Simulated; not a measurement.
# Fe4Sb4Se4, PBE: a self-consistent calculation at fixed positions

Program: an electronic-structure code (development build), plane waves with its own PAW datasets. The cell is a known structure type with other elements put in, then strained and with its atoms displaced. It was generated, and needn't be a real material.

## Input

Lengths are in Å, energies in eV and positions fractional. Keys for the starting density, mixing and convergence are left out.

```yaml
crystal:
  lattice:
    - [6.198248, -0.013105, 0.040027]
    - [-0.013105, 6.176595, -0.02045]
    - [0.040027, -0.02045, 6.176628]
  atoms:
    - { symbol: Fe, position: [0.976411, 0.981665, 0.995593] }
    - { symbol: Fe, position: [0.515505, 0.025534, 0.479045] }
    - { symbol: Fe, position: [0.485485, 0.504456, 0.009765] }
    - { symbol: Fe, position: [0.000908, 0.479899, 0.505878] }
    - { symbol: Sb, position: [0.630713, 0.635654, 0.635634] }
    - { symbol: Sb, position: [0.869959, 0.380804, 0.130156] }
    - { symbol: Sb, position: [0.124885, 0.868507, 0.3831] }
    - { symbol: Sb, position: [0.356811, 0.106067, 0.880575] }
    - { symbol: Se, position: [0.375373, 0.367807, 0.368431] }
    - { symbol: Se, position: [0.132032, 0.619526, 0.872518] }
    - { symbol: Se, position: [0.872644, 0.131478, 0.629284] }
    - { symbol: Se, position: [0.637456, 0.876684, 0.142114] }
kpoints:
  mp_grid: { grid: [3, 3, 3], shift: [0.0, 0.0, 0.0] }
magnetization:
  spin_polarized: false
scf:
  occupations: { method: fermi_dirac }
  lower_state_search: "off"
hamiltonian:
  pseudopotentials: { kind: paw }
  xc: pbe
basis:
  ecutwfc: 420
```

## Result

- Free energy: -65736.7527 eV per cell, -5478.0627 eV per atom (its zero depends on the PAW datasets)
- Energy extrapolated to zero smearing: -65736.4566 eV per cell
- Valence electrons: 188
- k-points at the start of the run: 14
- Spin: not polarised

Electrons near each atom are the smooth valence density's integral over a sphere (radii in Å: Fe 1.40, Sb 1.40, Se 1.40). The spheres may overlap, only waves up to 11 Å⁻¹ are summed, and the values aren't ionic charges.

| Atom | Electrons |
|---|---|
| Fe 1 | 15.81 |
| Fe 2 | 15.81 |
| Fe 3 | 15.73 |
| Fe 4 | 15.82 |
| Sb 5 | 13.05 |
| Sb 6 | 13.09 |
| Sb 7 | 13.05 |
| Sb 8 | 13.05 |
| Se 9 | 15.07 |
| Se 10 | 15.05 |
| Se 11 | 15.08 |
| Se 12 | 15.10 |

Long-wave Fourier components of the smooth valence density, as its integral over the cell times exp(-iG·r), in electrons:

| h k l | d, Å | Re | Im |
|---|---|---|---|
| 1 0 0 | 6.198 | 1.32 | 2.31 |
| 0 1 0 | 6.176 | 0.56 | -1.00 |
| 0 0 1 | 6.176 | -0.32 | -2.46 |
| 1 0 1 | 4.403 | 1.45 | 6.63 |
| 1 -1 0 | 4.384 | -0.27 | 6.35 |
| 0 1 -1 | 4.382 | 0.59 | 9.52 |
| 1 1 0 | 4.366 | -1.24 | 8.35 |
| 0 1 1 | 4.353 | -2.07 | 7.70 |
| 1 0 -1 | 4.347 | -1.70 | -9.62 |
| 1 -1 1 | 3.599 | 20.0 | -1.86 |
| 1 1 1 | 3.573 | 23.6 | 6.26 |
| 1 1 -1 | 3.558 | 16.1 | -3.85 |
| 1 -1 -1 | 3.552 | 22.2 | 3.43 |
| 2 0 0 | 3.099 | 39.6 | 3.07 |

This state isn't known to be the ground state.
